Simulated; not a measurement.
# NdBi, PBE: a self-consistent calculation at fixed positions

Program: an electronic-structure code (development build), plane waves with its own PAW datasets. The cell matches entry 9008686 of the Crystallography Open Database, at 1.028 times its volume per atom.

## Input

Lengths are in Å, energies in eV and positions fractional. Keys for the starting density, mixing and convergence are left out.

```yaml
crystal:
  lattice:
    - [0.0, 3.241126, 3.241126]
    - [3.241126, 0.0, 3.241126]
    - [3.241126, 3.241126, 0.0]
  atoms:
    - { symbol: Nd, position: [0.0, 0.0, 0.0] }
    - { symbol: Bi, position: [0.5, 0.5, 0.5] }
kpoints:
  mp_grid: { grid: [5, 5, 5], shift: [0.0, 0.0, 0.0] }
magnetization:
  spin_polarized: false
scf:
  occupations: { method: fermi_dirac }
  lower_state_search: "off"
hamiltonian:
  pseudopotentials: { kind: paw }
  xc: pbe
basis:
  ecutwfc: 420
```

## Result

- Free energy: -19727.6983 eV per cell, -9863.8491 eV per atom (its zero depends on the PAW datasets)
- Energy extrapolated to zero smearing: -19727.3638 eV per cell
- Valence electrons: 29
- k-points at the start of the run: 10
- Spin: not polarised

Electrons near each atom are the smooth valence density's integral over a sphere (radii in Å: Nd 1.40, Bi 1.40). The spheres may overlap, only waves up to 11 Å⁻¹ are summed, and the values aren't ionic charges.

| Atom | Electrons |
|---|---|
| Nd 1 | 11.49 |
| Bi 2 | 13.03 |

Long-wave Fourier components of the smooth valence density, as its integral over the cell times exp(-iG·r), in electrons:

| h k l | d, Å | Re | Im |
|---|---|---|---|
| 0 0 1 | 3.743 | -1.52 | 0.00 |
| 0 1 0 | 3.743 | -1.52 | 0.00 |
| 1 0 0 | 3.743 | -1.52 | 0.00 |
| 1 1 1 | 3.743 | -1.52 | 0.00 |
| 0 1 1 | 3.241 | 15.7 | 0.00 |
| 1 0 1 | 3.241 | 15.7 | 0.00 |
| 1 1 0 | 3.241 | 15.7 | 0.00 |
| 0 1 -1 | 2.292 | 9.81 | 0.00 |
| 1 0 -1 | 2.292 | 9.81 | 0.00 |
| 1 1 2 | 2.292 | 9.81 | 0.00 |
| 1 -1 0 | 2.292 | 9.81 | 0.00 |
| 1 2 1 | 2.292 | 9.81 | 0.00 |
| 2 1 1 | 2.292 | 9.81 | 0.00 |
| 0 1 2 | 1.954 | -1.05 | 0.00 |

This state isn't known to be the ground state.
